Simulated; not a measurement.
# Bi2YIO4, PBE: a self-consistent calculation at fixed positions

Program: an electronic-structure code (development build), plane waves with its own PAW datasets. The cell is strained, with displaced atoms. It was generated, and needn't be a real material.

## Input

Lengths are in Å, energies in eV and positions fractional. Keys for the starting density, mixing and convergence are left out.

```yaml
crystal:
  lattice:
    - [3.767913, -0.038352, 0.02108]
    - [-0.038352, 3.872382, 0.018061]
    - [0.051659, 0.044261, 9.723671]
  atoms:
    - { symbol: Bi, position: [0.515875, 0.494313, 0.731213] }
    - { symbol: Bi, position: [0.418481, 0.50291, 0.273821] }
    - { symbol: "Y", position: [0.011831, 0.974713, 0.017113] }
    - { symbol: I, position: [0.960258, 0.993247, 0.483444] }
    - { symbol: O, position: [0.527643, 0.970546, 0.843232] }
    - { symbol: O, position: [0.003341, 0.509532, 0.853195] }
    - { symbol: O, position: [0.463781, 0.934723, 0.144458] }
    - { symbol: O, position: [0.970091, 0.532946, 0.139799] }
kpoints:
  mp_grid: { grid: [5, 5, 2], shift: [0.0, 0.0, 0.5] }
magnetization:
  spin_polarized: false
scf:
  occupations: { method: fermi_dirac, width: 0.0295 }
  lower_state_search: "off"
hamiltonian:
  pseudopotentials: { kind: paw }
  xc: pbe
basis:
  ecutwfc: 420
```

## Result

- Free energy: -38428.2285 eV per cell, -4803.5286 eV per atom (its zero depends on the PAW datasets)
- Energy extrapolated to zero smearing: -38428.2285 eV per cell
- Valence electrons: 82
- k-points at the start of the run: 25
- Spin: not polarised

Electrons near each atom are the smooth valence density's integral over a sphere (radii in Å: Bi 1.40, Y 1.40, I 1.40, O 0.95). The spheres may overlap, only waves up to 11 Å⁻¹ are summed, and the values aren't ionic charges.

| Atom | Electrons |
|---|---|
| Bi 1 | 12.80 |
| Bi 2 | 12.80 |
| Y 3 | 9.07 |
| I 4 | 15.16 |
| O 5 | 5.67 |
| O 6 | 5.66 |
| O 7 | 5.76 |
| O 8 | 5.74 |

Long-wave Fourier components of the smooth valence density, as the integral over the cell of the density times exp(-iG·r), in electrons:

| h k l | d, Å | Re | Im |
|---|---|---|---|
| 0 0 1 | 9.723 | 4.49 | -2.20 |
| 0 0 2 | 4.862 | -6.56 | 1.51 |
| 0 1 0 | 3.872 | -1.01 | 5.75 |
| 1 0 0 | 3.767 | 0.47 | -0.67 |
| 0 1 1 | 3.609 | -1.35 | 1.48 |
| 0 1 -1 | 3.585 | -5.33 | 4.75 |
| 1 0 1 | 3.526 | -7.90 | -5.42 |
| 1 0 -1 | 3.500 | 3.72 | 0.62 |
| 0 0 3 | 3.241 | -15.8 | -7.12 |
| 0 1 2 | 3.042 | 31.5 | 1.07 |
| 0 1 -2 | 3.015 | 27.9 | -0.22 |
| 1 0 2 | 2.994 | 29.5 | 5.71 |
| 1 0 -2 | 2.962 | 29.3 | 3.78 |
| 1 -1 0 | 2.728 | 10.5 | 3.85 |

This state isn't known to be the ground state.
